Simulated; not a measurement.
# Na4Zn2In2O8, a composed functional: a self-consistent calculation at fixed positions

Program: an electronic-structure code (development build), plane waves with its own PAW datasets. The cell is a known structure type with other elements put in, at an estimated volume. It was generated, and needn't be a real material.

## Input

Lengths are in Å, energies in eV and positions fractional. Keys for the starting density, mixing and convergence are left out.

```yaml
crystal:
  lattice:
    - [7.265498, 0.0, 0.0]
    - [0.0, 5.634054, 0.0]
    - [-0.009414, 0.0, 5.390847]
  atoms:
    - { symbol: Na, position: [0.746, 0.695, 0.997] }
    - { symbol: Na, position: [0.246, 0.305, 0.497] }
    - { symbol: Na, position: [0.505, 0.177, 0.997] }
    - { symbol: Na, position: [0.005, 0.823, 0.497] }
    - { symbol: Zn, position: [0.003, 0.192, 0.999] }
    - { symbol: Zn, position: [0.503, 0.808, 0.499] }
    - { symbol: In, position: [0.245, 0.688, 0.0] }
    - { symbol: In, position: [0.745, 0.312, 0.5] }
    - { symbol: O, position: [0.724, 0.601, 0.435] }
    - { symbol: O, position: [0.224, 0.399, 0.935] }
    - { symbol: O, position: [0.556, 0.154, 0.437] }
    - { symbol: O, position: [0.056, 0.846, 0.937] }
    - { symbol: O, position: [0.935, 0.221, 0.359] }
    - { symbol: O, position: [0.435, 0.779, 0.859] }
    - { symbol: O, position: [0.286, 0.689, 0.302] }
    - { symbol: O, position: [0.786, 0.311, 0.802] }
kpoints:
  mp_grid: { grid: [3, 3, 4], shift: [0.0, 0.5, 0.0] }
magnetization:
  spin_polarized: false
scf:
  occupations: { method: fermi_dirac }
  lower_state_search: "off"
hamiltonian:
  pseudopotentials: { kind: paw }
  xc: { exchange: r2scan, correlation: pbe }
basis:
  ecutwfc: 500
```

## Result

- Free energy: -28360.0826 eV per cell, -1772.5052 eV per atom (its zero depends on the PAW datasets)
- Energy extrapolated to zero smearing: -28359.9175 eV per cell
- Valence electrons: 134
- k-points at the start of the run: 14
- Spin: not polarised

Electrons near each atom are the smooth valence density's integral over a sphere (radii in Å: Na 1.40, Zn 1.40, In 1.40, O 0.95). The spheres may overlap, only waves up to 11 Å⁻¹ are summed, and the values aren't ionic charges.

| Atom | Electrons |
|---|---|
| Na 1 | 8.30 |
| Na 2 | 8.30 |
| Na 3 | 8.31 |
| Na 4 | 8.31 |
| Zn 5 | 11.57 |
| Zn 6 | 11.57 |
| In 7 | 15.24 |
| In 8 | 15.24 |
| O 9 | 5.92 |
| O 10 | 5.92 |
| O 11 | 5.92 |
| O 12 | 5.92 |
| O 13 | 5.94 |
| O 14 | 5.94 |
| O 15 | 5.94 |
| O 16 | 5.94 |

Long-wave Fourier components of the smooth valence density, as its integral over the cell times exp(-iG·r), in electrons:

| h k l | d, Å | Re | Im |
|---|---|---|---|
| 0 1 0 | 5.634 | -3.88 | 0.00 |
| 1 1 0 | 4.452 | 14.5 | -9.40 |
| 1 -1 0 | 4.452 | -14.5 | 9.40 |
| 1 0 -1 | 4.333 | 11.5 | -15.5 |
| 1 0 1 | 4.326 | 8.98 | -17.4 |
| 0 1 1 | 3.895 | 0.46 | 5.31 |
| 0 1 -1 | 3.895 | -0.46 | 5.31 |
| 2 0 0 | 3.633 | -2.88 | -1.32 |
| 1 1 -1 | 3.435 | 0.73 | 6.03 |
| 1 -1 -1 | 3.435 | 0.73 | 6.03 |
| 1 1 1 | 3.431 | 4.17 | 4.75 |
| 1 -1 1 | 3.431 | 4.17 | 4.75 |
| 2 1 0 | 3.053 | 37.9 | -1.30 |
| 2 -1 0 | 3.053 | 37.9 | -1.30 |

This state isn't known to be the ground state.
